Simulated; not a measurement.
# Cu4S8Au4, a composed functional: a self-consistent calculation at fixed positions

Program: an electronic-structure code (development build), plane waves with its own PAW datasets. The cell is a known structure type with other elements put in, then strained and with its atoms displaced. It was generated, and needn't be a real material.

## Input

Lengths are in Å, energies in eV and positions fractional. Keys for the starting density, mixing and convergence are left out.

```yaml
crystal:
  lattice:
    - [12.713874, -0.141523, -0.063379]
    - [-0.042061, 3.853953, 0.062386]
    - [-0.029986, 0.099316, 6.249583]
  atoms:
    - { symbol: Cu, position: [0.440266, 0.236, 0.396377] }
    - { symbol: Cu, position: [0.053715, 0.718198, 0.870283] }
    - { symbol: Cu, position: [0.948116, 0.241891, 0.11596] }
    - { symbol: Cu, position: [0.54508, 0.727625, 0.607731] }
    - { symbol: S, position: [0.288255, 0.221511, 0.22291] }
    - { symbol: S, position: [0.211803, 0.739493, 0.717728] }
    - { symbol: S, position: [0.793024, 0.286713, 0.251661] }
    - { symbol: S, position: [0.709805, 0.735901, 0.788416] }
    - { symbol: Au, position: [0.144067, 0.214661, 0.48517] }
    - { symbol: Au, position: [0.369243, 0.747318, 0.971699] }
    - { symbol: Au, position: [0.635869, 0.262951, 0.00696] }
    - { symbol: Au, position: [0.859447, 0.759573, 0.494173] }
    - { symbol: S, position: [0.462779, 0.253274, 0.748709] }
    - { symbol: S, position: [0.035037, 0.758159, 0.294664] }
    - { symbol: S, position: [0.960242, 0.239618, 0.762554] }
    - { symbol: S, position: [0.541676, 0.756307, 0.250018] }
kpoints:
  mp_grid: { grid: [2, 5, 3], shift: [0.0, 0.5, 0.0] }
magnetization:
  spin_polarized: false
scf:
  occupations: { method: fermi_dirac }
  lower_state_search: "off"
hamiltonian:
  pseudopotentials: { kind: paw }
  xc: { exchange: r2scan, correlation: pbe }
basis:
  ecutwfc: 500
```

## Result

- Free energy: -86414.7926 eV per cell, -5400.9245 eV per atom (its zero depends on the PAW datasets)
- Energy extrapolated to zero smearing: -86414.6341 eV per cell
- Valence electrons: 200
- k-points at the start of the run: 16
- Spin: not polarised

Electrons near each atom are the smooth valence density's integral over a sphere (radii in Å: Cu 1.40, S 1.32, Au 1.40). The spheres may overlap, only waves up to 11 Å⁻¹ are summed, and the values aren't ionic charges.

| Atom | Electrons |
|---|---|
| Cu 1 | 18.72 |
| Cu 2 | 18.57 |
| Cu 3 | 18.76 |
| Cu 4 | 18.74 |
| S 5 | 5.29 |
| S 6 | 5.32 |
| S 7 | 5.35 |
| S 8 | 5.26 |
| Au 9 | 17.76 |
| Au 10 | 17.67 |
| Au 11 | 17.73 |
| Au 12 | 17.67 |
| S 13 | 5.45 |
| S 14 | 5.33 |
| S 15 | 5.37 |
| S 16 | 5.35 |

Long-wave Fourier components of the smooth valence density, as its integral over the cell times exp(-iG·r), in electrons:

| h k l | d, Å | Re | Im |
|---|---|---|---|
| 1 0 0 | 12.711 | -1.44 | -1.42 |
| 2 0 0 | 6.356 | 45.1 | 2.74 |
| 0 0 1 | 6.247 | -2.77 | 1.53 |
| 1 0 -1 | 5.627 | 2.75 | 6.28 |
| 1 0 1 | 5.586 | 9.05 | 1.22 |
| 2 0 -1 | 4.476 | -22.8 | -3.77 |
| 2 0 1 | 4.435 | 22.8 | 1.48 |
| 3 0 0 | 4.237 | -2.53 | -2.18 |
| 0 1 0 | 3.852 | -0.92 | 0.16 |
| 1 -1 0 | 3.709 | 2.75 | -2.84 |
| 1 1 0 | 3.664 | 1.02 | -4.30 |
| 3 0 -1 | 3.522 | 66.5 | 0.27 |
| 3 0 1 | 3.492 | 74.6 | 1.83 |
| 0 1 1 | 3.326 | -48.2 | -8.28 |

This state isn't known to be the ground state.
